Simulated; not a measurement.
# In4N4, PBE: a self-consistent calculation at fixed positions

Program: an electronic-structure code (development build), plane waves with its own PAW datasets. The cell is strained, with displaced atoms. It was generated, and needn't be a real material.

## Input

Lengths are in Å, energies in eV and positions fractional. Keys for the starting density, mixing and convergence are left out.

```yaml
crystal:
  lattice:
    - [-2.322891, 0.026146, 2.23651]
    - [2.301192, -4.512308, 2.162518]
    - [2.239439, 4.502848, 2.20535]
  atoms:
    - { symbol: In, position: [0.978267, 0.253316, 0.782773] }
    - { symbol: In, position: [0.033644, 0.754936, 0.224653] }
    - { symbol: In, position: [0.509839, 0.257944, 0.2456] }
    - { symbol: In, position: [0.435933, 0.738763, 0.730227] }
    - { symbol: "N", position: [0.046679, 0.980043, 0.008433] }
    - { symbol: "N", position: [0.00943, 0.457355, 0.483134] }
    - { symbol: "N", position: [0.558665, 0.988029, 0.504012] }
    - { symbol: "N", position: [0.448696, 0.460369, 0.030327] }
kpoints:
  mp_grid: { grid: [6, 4, 4], shift: [0.5, 0.0, 0.5] }
magnetization:
  spin_polarized: false
scf:
  occupations: { method: fermi_dirac }
  lower_state_search: "off"
hamiltonian:
  pseudopotentials: { kind: paw }
  xc: pbe
basis:
  ecutwfc: 420
```

## Result

- Free energy: -23921.5327 eV per cell, -2990.1916 eV per atom (its zero depends on the PAW datasets)
- Energy extrapolated to zero smearing: -23921.5326 eV per cell
- Valence electrons: 72
- k-points at the start of the run: 48
- Spin: not polarised

Electrons near each atom are the smooth valence density's integral over a sphere (radii in Å: In 1.40, N 1.02). The spheres may overlap, only waves up to 11 Å⁻¹ are summed, and the values aren't ionic charges.

| Atom | Electrons |
|---|---|
| In 1 | 11.89 |
| In 2 | 11.93 |
| In 3 | 12.23 |
| In 4 | 11.80 |
| N 5 | 5.05 |
| N 6 | 4.97 |
| N 7 | 4.91 |
| N 8 | 5.13 |

Long-wave Fourier components of the smooth valence density, as the integral over the cell of the density times exp(-iG·r), in electrons:

| h k l | d, Å | Re | Im |
|---|---|---|---|
| 0 1 0 | 5.168 | -0.88 | -1.43 |
| 0 0 1 | 5.155 | 2.66 | -1.63 |
| 0 1 -1 | 4.507 | 0.61 | -2.05 |
| 1 0 0 | 3.222 | 0.68 | -4.36 |
| 0 1 1 | 3.148 | -0.36 | -0.91 |
| 1 -1 0 | 2.785 | -4.51 | 1.00 |
| 1 0 -1 | 2.760 | 2.49 | -3.28 |
| 0 2 -1 | 2.714 | -4.10 | 1.24 |
| 0 1 -2 | 2.709 | -4.96 | -0.96 |
| 1 0 1 | 2.705 | 3.36 | -1.97 |
| 1 1 0 | 2.685 | 5.95 | 2.03 |
| 1 -1 1 | 2.641 | -14.4 | -6.48 |
| 1 1 -1 | 2.601 | -13.8 | 0.43 |
| 0 2 0 | 2.584 | -14.9 | 4.64 |

This state isn't known to be the ground state.
